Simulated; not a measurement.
# Au2Pb4, PBEsol: a self-consistent calculation at fixed positions

Program: an electronic-structure code (development build), plane waves with its own PAW datasets. The cell is strained, with displaced atoms. It was generated, and needn't be a real material.

## Input

Lengths are in Å, energies in eV and positions fractional. Keys for the starting density, mixing and convergence are left out.

```yaml
crystal:
  lattice:
    - [0.027482, 0.05494, 5.721827]
    - [3.68585, -3.634668, 2.843132]
    - [3.720341, 3.696641, -2.807538]
  atoms:
    - { symbol: Au, position: [0.250237, 0.00034, 0.991034] }
    - { symbol: Au, position: [0.729518, 0.996074, 0.979532] }
    - { symbol: Pb, position: [0.658752, 0.497692, 0.828162] }
    - { symbol: Pb, position: [0.152486, 0.166432, 0.494176] }
    - { symbol: Pb, position: [0.330429, 0.517487, 0.181641] }
    - { symbol: Pb, position: [0.829952, 0.834481, 0.485285] }
kpoints:
  mp_grid: { grid: [4, 4, 4], shift: [0.5, 0.5, 0.5] }
magnetization:
  spin_polarized: false
scf:
  occupations: { method: fermi_dirac }
  lower_state_search: "off"
hamiltonian:
  pseudopotentials: { kind: paw }
  xc: pbesol
basis:
  ecutwfc: 420
```

## Result

- Free energy: -73034.3615 eV per cell, -12172.3936 eV per atom (its zero depends on the PAW datasets)
- Energy extrapolated to zero smearing: -73034.3276 eV per cell
- Valence electrons: 94
- k-points at the start of the run: 32
- Spin: not polarised

Electrons near each atom are the smooth valence density's integral over a sphere (radii in Å: Au 1.40, Pb 1.40). The spheres may overlap, only waves up to 11 Å⁻¹ are summed, and the values aren't ionic charges.

| Atom | Electrons |
|---|---|
| Au 1 | 17.82 |
| Au 2 | 17.82 |
| Pb 3 | 11.97 |
| Pb 4 | 11.96 |
| Pb 5 | 11.96 |
| Pb 6 | 11.97 |

Long-wave Fourier components of the smooth valence density, as its integral over the cell times exp(-iG·r), in electrons:

| h k l | d, Å | Re | Im |
|---|---|---|---|
| 0 0 1 | 5.273 | 19.7 | 1.24 |
| 0 1 0 | 5.186 | 21.1 | 1.37 |
| 1 0 0 | 4.565 | -1.67 | 0.12 |
| 1 1 0 | 4.548 | -0.33 | -0.84 |
| 1 0 -1 | 4.507 | -1.13 | 0.85 |
| 1 1 -1 | 4.481 | -2.21 | -0.26 |
| 0 1 1 | 3.703 | 11.6 | 2.85 |
| 0 1 -1 | 3.692 | 8.86 | -1.43 |
| 1 0 1 | 2.903 | -23.9 | -1.28 |
| 1 1 1 | 2.901 | 18.7 | -0.23 |
| 1 -1 0 | 2.863 | 19.5 | 1.29 |
| 2 1 -1 | 2.860 | 5.91 | 0.30 |
| 1 0 -2 | 2.858 | 22.3 | 0.71 |
| 1 -1 -1 | 2.851 | -22.7 | -0.83 |

This state isn't known to be the ground state.
